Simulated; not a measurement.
# Tl2K2O2, PBE: a self-consistent calculation at fixed positions

Program: an electronic-structure code (development build), plane waves with its own PAW datasets. The cell is strained, with displaced atoms. It was generated, and needn't be a real material.

## Input

Lengths are in Å, energies in eV and positions fractional. Keys for the starting density, mixing and convergence are left out.

```yaml
crystal:
  lattice:
    - [0.062885, 3.597913, 0.028338]
    - [6.353166, -1.687202, -0.020246]
    - [1.777031, -0.016163, -6.075521]
  atoms:
    - { symbol: Tl, position: [0.328407, 0.703553, 0.858606] }
    - { symbol: Tl, position: [0.661358, 0.256586, 0.17154] }
    - { symbol: K, position: [0.11057, 0.253147, 0.658423] }
    - { symbol: K, position: [0.859226, 0.737944, 0.365317] }
    - { symbol: O, position: [0.770369, 0.489416, 0.774289] }
    - { symbol: O, position: [0.197487, 0.494328, 0.248911] }
kpoints:
  mp_grid: { grid: [5, 3, 3], shift: [0.0, 0.0, 0.0] }
magnetization:
  spin_polarized: false
scf:
  occupations: { method: fermi_dirac }
  lower_state_search: "off"
hamiltonian:
  pseudopotentials: { kind: paw }
  xc: pbe
basis:
  ecutwfc: 420
```

## Result

- Free energy: -27099.2547 eV per cell, -4516.5425 eV per atom (its zero depends on the PAW datasets)
- Energy extrapolated to zero smearing: -27099.2545 eV per cell
- Valence electrons: 56
- k-points at the start of the run: 23
- Spin: not polarised

Electrons near each atom are the smooth valence density's integral over a sphere (radii in Å: Tl 1.40, K 1.40, O 0.95). The spheres may overlap, only waves up to 11 Å⁻¹ are summed, and the values aren't ionic charges.

| Atom | Electrons |
|---|---|
| Tl 1 | 11.28 |
| Tl 2 | 11.26 |
| K 3 | 7.92 |
| K 4 | 7.91 |
| O 5 | 5.56 |
| O 6 | 5.55 |

Long-wave Fourier components of the smooth valence density, as the integral over the cell of the density times exp(-iG·r), in electrons:

| h k l | d, Å | Re | Im |
|---|---|---|---|
| 0 1 0 | 6.123 | -15.8 | -1.02 |
| 0 0 1 | 6.073 | 3.84 | -0.51 |
| 0 1 1 | 5.088 | -7.58 | -1.06 |
| 0 1 -1 | 3.808 | 2.19 | 1.69 |
| 1 0 0 | 3.486 | 2.08 | 0.72 |
| 1 -1 0 | 3.415 | -6.92 | 1.51 |
| 1 0 1 | 3.112 | -1.19 | -0.62 |
| 0 2 1 | 3.109 | 2.03 | -0.71 |
| 1 -1 -1 | 3.103 | -5.85 | -0.87 |
| 0 1 2 | 3.089 | -12.8 | 1.11 |
| 0 2 0 | 3.061 | -14.0 | -2.93 |
| 0 0 2 | 3.037 | -17.2 | 2.78 |
| 1 0 -1 | 2.942 | -14.4 | -1.84 |
| 1 -1 1 | 2.865 | -13.7 | 2.21 |

This state isn't known to be the ground state.
